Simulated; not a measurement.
# NiCo2Se4, PBE with spin-orbit coupling: a self-consistent calculation at fixed positions

Program: an electronic-structure code (development build), plane waves with its own PAW datasets. The cell is a known structure type with other elements put in, at an estimated volume. It was generated, and needn't be a real material.

## Input

Lengths are in Å, energies in eV and positions fractional. Keys for the starting density, mixing and convergence are left out.

```yaml
crystal:
  lattice:
    - [0.0, 3.627735, 0.0]
    - [6.245319, 0.0, 0.0]
    - [-2.91198, 1.813867, -5.386139]
  atoms:
    - { symbol: Ni, position: [0.0, 0.0, 0.0] }
    - { symbol: Co, position: [0.266, 0.712, 0.468] }
    - { symbol: Co, position: [0.734, 0.288, 0.532] }
    - { symbol: Se, position: [0.366, 0.981, 0.268] }
    - { symbol: Se, position: [0.634, 0.019, 0.732] }
    - { symbol: Se, position: [0.882, 0.455, 0.236] }
    - { symbol: Se, position: [0.118, 0.545, 0.764] }
kpoints:
  mp_grid: { grid: [5, 4, 4], shift: [0.0, 0.0, 0.5] }
magnetization:
  noncollinear: true
  spin_orbit: true
scf:
  occupations: { method: fermi_dirac }
hamiltonian:
  pseudopotentials: { kind: paw_fr }
  xc: pbe
basis:
  ecutwfc: 420
```

## Result

- Free energy: -37971.5995 eV per cell, -5424.5142 eV per atom (its zero depends on the PAW datasets)
- Energy extrapolated to zero smearing: -37971.5140 eV per cell
- Valence electrons: 116
- k-points at the start of the run: 40
- Spin: spinor wavefunctions, with every site's spin moment under 0.01 μB

Electrons near each atom are the smooth valence density's integral over a sphere (radii in Å: Ni 1.38, Co 1.39, Se 1.40). The spheres may overlap, only waves up to 11 Å⁻¹ are summed, and the values aren't ionic charges.

| Atom | Electrons |
|---|---|
| Ni 1 | 17.68 |
| Co 2 | 16.73 |
| Co 3 | 16.73 |
| Se 4 | 15.04 |
| Se 5 | 15.04 |
| Se 6 | 15.05 |
| Se 7 | 15.05 |

Long-wave Fourier components of the smooth valence density, as its integral over the cell times exp(-iG·r), in electrons:

| h k l | d, Å | Re | Im |
|---|---|---|---|
| 0 1 0 | 5.494 | 9.96 | 0.00 |
| 0 0 1 | 5.386 | -14.4 | 0.00 |
| 0 1 -1 | 5.311 | 16.4 | 0.00 |
| 1 0 0 | 3.438 | 13.4 | 0.00 |
| 1 0 1 | 3.438 | 13.4 | 0.00 |
| 0 1 1 | 3.166 | 17.0 | 0.00 |
| 1 1 0 | 3.136 | 15.0 | 0.00 |
| 1 -1 1 | 3.136 | 15.0 | 0.00 |
| 0 2 -1 | 3.120 | 20.7 | 0.00 |
| 0 1 -2 | 3.061 | 19.0 | 0.00 |
| 0 2 0 | 2.747 | 28.8 | 0.00 |
| 1 1 1 | 2.734 | -43.1 | 0.00 |
| 1 -1 0 | 2.734 | -43.1 | 0.00 |
| 0 0 2 | 2.693 | -4.72 | 0.00 |

This state isn't known to be the ground state.
